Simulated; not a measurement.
# Au2Pd6, PBEsol with spin-orbit coupling: a self-consistent calculation at fixed positions

Program: an electronic-structure code (development build), plane waves with its own PAW datasets. The cell is a crystal's, with a point defect. It was generated, and needn't be a real material.

## Input

Lengths are in Å, energies in eV and positions fractional. Keys for the starting density, mixing and convergence are left out.

```yaml
crystal:
  lattice:
    - [3.818397, -0.142689, -3.921126]
    - [-0.110478, 3.884915, 0.032212]
    - [3.848676, -0.078266, 3.951405]
  atoms:
    - { symbol: Au, position: [0.24569, 0.524688, 0.785082] }
    - { symbol: Pd, position: [0.804011, 0.538011, 0.277695], spin: 1, spin_axis: [0.69766, -0.01419, 0.71629] }
    - { symbol: Pd, position: [0.968239, 0.003591, 0.461529], spin: 1, spin_axis: [0.69766, -0.01419, 0.71629] }
    - { symbol: Pd, position: [0.555322, 0.989273, 0.994228], spin: 1, spin_axis: [0.69766, -0.01419, 0.71629] }
    - { symbol: Pd, position: [0.283168, 0.461493, 0.254507], spin: 1, spin_axis: [0.69766, -0.01419, 0.71629] }
    - { symbol: Pd, position: [0.74381, 0.438223, 0.758359], spin: 1, spin_axis: [0.69766, -0.01419, 0.71629] }
    - { symbol: Pd, position: [0.988438, 0.955209, 0.0072], spin: 1, spin_axis: [0.69766, -0.01419, 0.71629] }
    - { symbol: Au, position: [0.497206, 0.97509, 0.514733] }
kpoints:
  mp_grid: { grid: [4, 5, 3], shift: [0.0, 0.5, 0.5] }
magnetization:
  noncollinear: true
  spin_orbit: true
scf:
  occupations: { method: fermi_dirac, width: 0.0669 }
hamiltonian:
  pseudopotentials: { kind: paw_fr }
  xc: pbesol
basis:
  ecutwfc: 420
```

## Result

- Free energy: -67537.1040 eV per cell, -8442.1380 eV per atom (its zero depends on the PAW datasets)
- Energy extrapolated to zero smearing: -67537.0212 eV per cell
- Valence electrons: 146
- k-points at the start of the run: 60
- Spin: spinor wavefunctions, with every site's spin moment under 0.01 μB

Electrons near each atom are the smooth valence density's integral over a sphere (radii in Å: Au 1.40, Pd 1.40). The spheres may overlap, only waves up to 11 Å⁻¹ are summed, and the values aren't ionic charges.

| Atom | Electrons |
|---|---|
| Au 1 | 18.02 |
| Pd 2 | 17.79 |
| Pd 3 | 17.74 |
| Pd 4 | 17.59 |
| Pd 5 | 17.41 |
| Pd 6 | 17.58 |
| Pd 7 | 17.65 |
| Au 8 | 18.09 |

Long-wave Fourier components of the smooth valence density, as its integral over the cell times exp(-iG·r), in electrons:

| h k l | d, Å | Re | Im |
|---|---|---|---|
| 0 0 1 | 5.512 | 1.13 | -1.94 |
| 1 0 0 | 5.466 | 1.76 | 8.07 |
| 1 0 -1 | 3.936 | 1.22 | 6.53 |
| 0 1 0 | 3.880 | 1.21 | 3.54 |
| 1 0 1 | 3.829 | 0.88 | -8.29 |
| 1 -1 0 | 3.245 | -1.91 | 6.40 |
| 0 1 -1 | 3.218 | -3.54 | 3.87 |
| 0 1 1 | 3.130 | 1.58 | 0.80 |
| 1 1 0 | 3.088 | -0.81 | 10.5 |
| 1 -1 1 | 2.807 | -0.38 | -12.1 |
| 1 -1 -1 | 2.787 | 1.41 | 15.5 |
| 0 0 2 | 2.756 | 0.25 | 12.9 |
| 1 1 -1 | 2.740 | -0.47 | 2.17 |
| 2 0 0 | 2.733 | -0.12 | 8.88 |

This state isn't known to be the ground state.
